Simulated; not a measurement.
# Hg2Lu2Cs2Se6, a composed functional: a self-consistent calculation at fixed positions

Program: an electronic-structure code (development build), plane waves with its own PAW datasets. The cell is a known structure type with other elements put in, then strained and with its atoms displaced. It was generated, and needn't be a real material.

## Input

Lengths are in Å, energies in eV and positions fractional. Keys for the starting density, mixing and convergence are left out.

```yaml
crystal:
  lattice:
    - [4.242581, 0.049068, 0.010145]
    - [2.032817, -7.841738, 0.011691]
    - [-0.026261, 0.009502, -10.759543]
  atoms:
    - { symbol: Hg, position: [0.501004, 0.069605, 0.728954] }
    - { symbol: Hg, position: [0.568023, 0.885531, 0.267118] }
    - { symbol: Lu, position: [5.4e-05, 0.005047, 0.987119] }
    - { symbol: Lu, position: [0.952326, 0.002072, 0.492733] }
    - { symbol: Cs, position: [0.649578, 0.533888, 0.730122] }
    - { symbol: Cs, position: [0.271919, 0.498156, 0.259381] }
    - { symbol: Se, position: [0.386388, 0.252723, 0.938203] }
    - { symbol: Se, position: [0.580724, 0.751538, 0.463356] }
    - { symbol: Se, position: [0.592786, 0.756478, 0.066115] }
    - { symbol: Se, position: [0.422071, 0.260547, 0.555462] }
    - { symbol: Se, position: [0.038778, 0.882375, 0.766751] }
    - { symbol: Se, position: [0.93579, 0.09989, 0.256507] }
kpoints:
  mp_grid: { grid: [5, 3, 2], shift: [0.5, 0.5, 0.5] }
magnetization:
  spin_polarized: false
scf:
  occupations: { method: fermi_dirac }
  lower_state_search: "off"
hamiltonian:
  pseudopotentials: { kind: paw }
  xc:
    exchange: { pbe: { weight: 1.0, kappa: 0.654, mu: 0.2616 } }
    correlation: pbesol
basis:
  ecutwfc: 420
```

## Result

- Free energy: -101769.9001 eV per cell, -8480.8250 eV per atom (its zero depends on the PAW datasets)
- Energy extrapolated to zero smearing: -101769.9001 eV per cell
- Valence electrons: 204
- k-points at the start of the run: 15
- Spin: not polarised

Electrons near each atom are the smooth valence density's integral over a sphere (radii in Å: Hg 1.40, Lu 1.40, Cs 1.40, Se 1.40). The spheres may overlap, only waves up to 11 Å⁻¹ are summed, and the values aren't ionic charges.

| Atom | Electrons |
|---|---|
| Hg 1 | 18.83 |
| Hg 2 | 18.89 |
| Lu 3 | 22.80 |
| Lu 4 | 22.83 |
| Cs 5 | 6.70 |
| Cs 6 | 6.69 |
| Se 7 | 15.03 |
| Se 8 | 15.22 |
| Se 9 | 15.16 |
| Se 10 | 15.18 |
| Se 11 | 15.27 |
| Se 12 | 15.16 |

Long-wave Fourier components of the smooth valence density, as its integral over the cell times exp(-iG·r), in electrons:

| h k l | d, Å | Re | Im |
|---|---|---|---|
| 0 0 1 | 10.759 | -6.19 | 2.02 |
| 0 1 0 | 7.865 | 85.2 | 6.06 |
| 0 1 -1 | 6.355 | -19.7 | -1.97 |
| 0 1 1 | 6.344 | 18.3 | 1.67 |
| 0 0 2 | 5.380 | 13.2 | 4.66 |
| 0 1 -2 | 4.444 | 4.46 | -13.0 |
| 0 1 2 | 4.437 | 4.42 | 2.24 |
| 1 0 0 | 4.119 | -12.7 | 12.3 |
| 1 1 0 | 4.072 | 9.42 | 10.7 |
| 0 2 0 | 3.932 | 13.7 | 3.73 |
| 1 0 -1 | 3.852 | -7.40 | -6.21 |
| 1 0 1 | 3.841 | 23.6 | -11.4 |
| 1 1 -1 | 3.815 | 25.7 | -7.08 |
| 1 1 1 | 3.802 | -23.4 | -4.93 |

This state isn't known to be the ground state.
